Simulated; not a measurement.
# Bi2Cd2I2Cs4, LDA: a self-consistent calculation at fixed positions

Program: an electronic-structure code (development build), plane waves with its own PAW datasets. The cell is a known structure type with other elements put in, at an estimated volume. It was generated, and needn't be a real material.

## Input

Lengths are in Å, energies in eV and positions fractional. Keys for the starting density, mixing and convergence are left out.

```yaml
crystal:
  lattice:
    - [0.0, 4.61472, 0.0]
    - [7.518185, -2.30736, 0.0]
    - [0.172336, 0.0, -11.219539]
  atoms:
    - { symbol: Bi, position: [0.28679, 0.57358, 0.31286] }
    - { symbol: Bi, position: [0.71321, 0.42642, 0.68714] }
    - { symbol: Cd, position: [0.0, 0.0, 0.5] }
    - { symbol: Cd, position: [0.0, 0.0, 0.0] }
    - { symbol: I, position: [0.36088, 0.72176, 0.9234] }
    - { symbol: I, position: [0.63912, 0.27824, 0.0766] }
    - { symbol: Cs, position: [0.92128, 0.84256, 0.25835] }
    - { symbol: Cs, position: [0.07872, 0.15744, 0.74165] }
    - { symbol: Cs, position: [0.35803, 0.71606, 0.55798] }
    - { symbol: Cs, position: [0.64197, 0.28394, 0.44202] }
kpoints:
  mp_grid: { grid: [4, 3, 2], shift: [0.5, 0.0, 0.0] }
magnetization:
  spin_polarized: false
scf:
  occupations: { method: fermi_dirac }
  lower_state_search: "off"
hamiltonian:
  pseudopotentials: { kind: paw }
  xc: lda
basis:
  ecutwfc: 420
```

## Result

- Free energy: -77134.8131 eV per cell, -7713.4813 eV per atom (its zero depends on the PAW datasets)
- Energy extrapolated to zero smearing: -77134.6423 eV per cell
- Valence electrons: 140
- k-points at the start of the run: 12
- Spin: not polarised

Electrons near each atom are the smooth valence density's integral over a sphere (radii in Å: Bi 1.40, Cd 1.40, I 1.40, Cs 1.40). The spheres may overlap, only waves up to 11 Å⁻¹ are summed, and the values aren't ionic charges.

| Atom | Electrons |
|---|---|
| Bi 1 | 13.00 |
| Bi 2 | 13.00 |
| Cd 3 | 18.86 |
| Cd 4 | 18.63 |
| I 5 | 15.00 |
| I 6 | 15.00 |
| Cs 7 | 6.77 |
| Cs 8 | 6.77 |
| Cs 9 | 6.76 |
| Cs 10 | 6.76 |

Long-wave Fourier components of the smooth valence density, as its integral over the cell times exp(-iG·r), in electrons:

| h k l | d, Å | Re | Im |
|---|---|---|---|
| 0 0 1 | 11.220 | 1.84 | 0.00 |
| 0 1 0 | 7.517 | 12.4 | 0.00 |
| 0 1 1 | 6.290 | 9.93 | 0.00 |
| 0 1 -1 | 6.201 | 2.99 | 0.00 |
| 0 0 2 | 5.610 | 31.2 | 0.00 |
| 0 1 2 | 4.529 | 14.2 | 0.00 |
| 0 1 -2 | 4.463 | 59.1 | 0.00 |
| 1 0 0 | 4.412 | 13.4 | 0.00 |
| 1 -1 0 | 4.412 | 13.4 | 0.00 |
| 1 0 1 | 4.112 | -10.0 | 0.00 |
| 1 -1 -1 | 4.112 | -10.0 | 0.00 |
| 1 0 -1 | 4.099 | -4.81 | 0.00 |
| 1 -1 1 | 4.099 | -4.81 | 0.00 |
| 0 2 0 | 3.759 | 8.64 | 0.00 |

This state isn't known to be the ground state.
